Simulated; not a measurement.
# Hg2Se4Si, PBE: a self-consistent calculation at fixed positions

Program: an electronic-structure code (development build), plane waves with its own PAW datasets. The cell is a known structure type with other elements put in, then strained and with its atoms displaced. It was generated, and needn't be a real material.

## Input

Lengths are in Å, energies in eV and positions fractional. Keys for the starting density, mixing and convergence are left out.

```yaml
crystal:
  lattice:
    - [-0.115929, 5.834088, 0.057018]
    - [5.704274, -0.115929, 0.15525]
    - [2.638882, 2.802047, -5.518535]
  atoms:
    - { symbol: Hg, position: [0.497596, 0.495577, 0.002284] }
    - { symbol: Hg, position: [0.246557, 0.739696, 0.504718] }
    - { symbol: Se, position: [0.880678, 0.328884, 0.773275] }
    - { symbol: Se, position: [0.686648, 0.64295, 0.227922] }
    - { symbol: Se, position: [0.342816, 0.901937, 0.788808] }
    - { symbol: Se, position: [0.094066, 0.123545, 0.229195] }
    - { symbol: Si, position: [0.751595, 0.252254, 0.495393] }
kpoints:
  mp_grid: { grid: [4, 4, 3], shift: [0.0, 0.0, 0.0] }
magnetization:
  spin_polarized: false
scf:
  occupations: { method: fermi_dirac }
  lower_state_search: "off"
hamiltonian:
  pseudopotentials: { kind: paw }
  xc: pbe
basis:
  ecutwfc: 420
```

## Result

- Free energy: -50140.3999 eV per cell, -7162.9143 eV per atom (its zero depends on the PAW datasets)
- Energy extrapolated to zero smearing: -50140.3958 eV per cell
- Valence electrons: 108
- k-points at the start of the run: 26
- Spin: not polarised

Electrons near each atom are the smooth valence density's integral over a sphere (radii in Å: Hg 1.40, Se 1.40, Si 1.40). The spheres may overlap, only waves up to 11 Å⁻¹ are summed, and the values aren't ionic charges.

| Atom | Electrons |
|---|---|
| Hg 1 | 18.70 |
| Hg 2 | 18.58 |
| Se 3 | 15.01 |
| Se 4 | 14.99 |
| Se 5 | 14.93 |
| Se 6 | 14.97 |
| Si 7 | 3.13 |

Long-wave Fourier components of the smooth valence density, as its integral over the cell times exp(-iG·r), in electrons:

| h k l | d, Å | Re | Im |
|---|---|---|---|
| 0 0 1 | 5.617 | 6.58 | -0.12 |
| 1 0 0 | 5.221 | -7.75 | -11.7 |
| 0 1 0 | 5.197 | -11.9 | 10.8 |
| 1 0 1 | 5.129 | -9.29 | 10.2 |
| 0 1 1 | 4.969 | -8.82 | -10.8 |
| 1 -1 0 | 4.160 | -0.90 | -1.20 |
| 1 1 1 | 3.992 | -0.48 | -1.38 |
| 1 -1 1 | 3.384 | 26.8 | -46.0 |
| 1 1 0 | 3.340 | 28.4 | -42.6 |
| 1 -1 -1 | 3.304 | 27.5 | 42.6 |
| 0 1 -1 | 3.212 | -14.7 | -14.9 |
| 1 0 -1 | 3.182 | -19.0 | 13.9 |
| 1 1 2 | 3.175 | 30.1 | 42.9 |
| 1 0 2 | 3.120 | -17.2 | -16.4 |

This state isn't known to be the ground state.
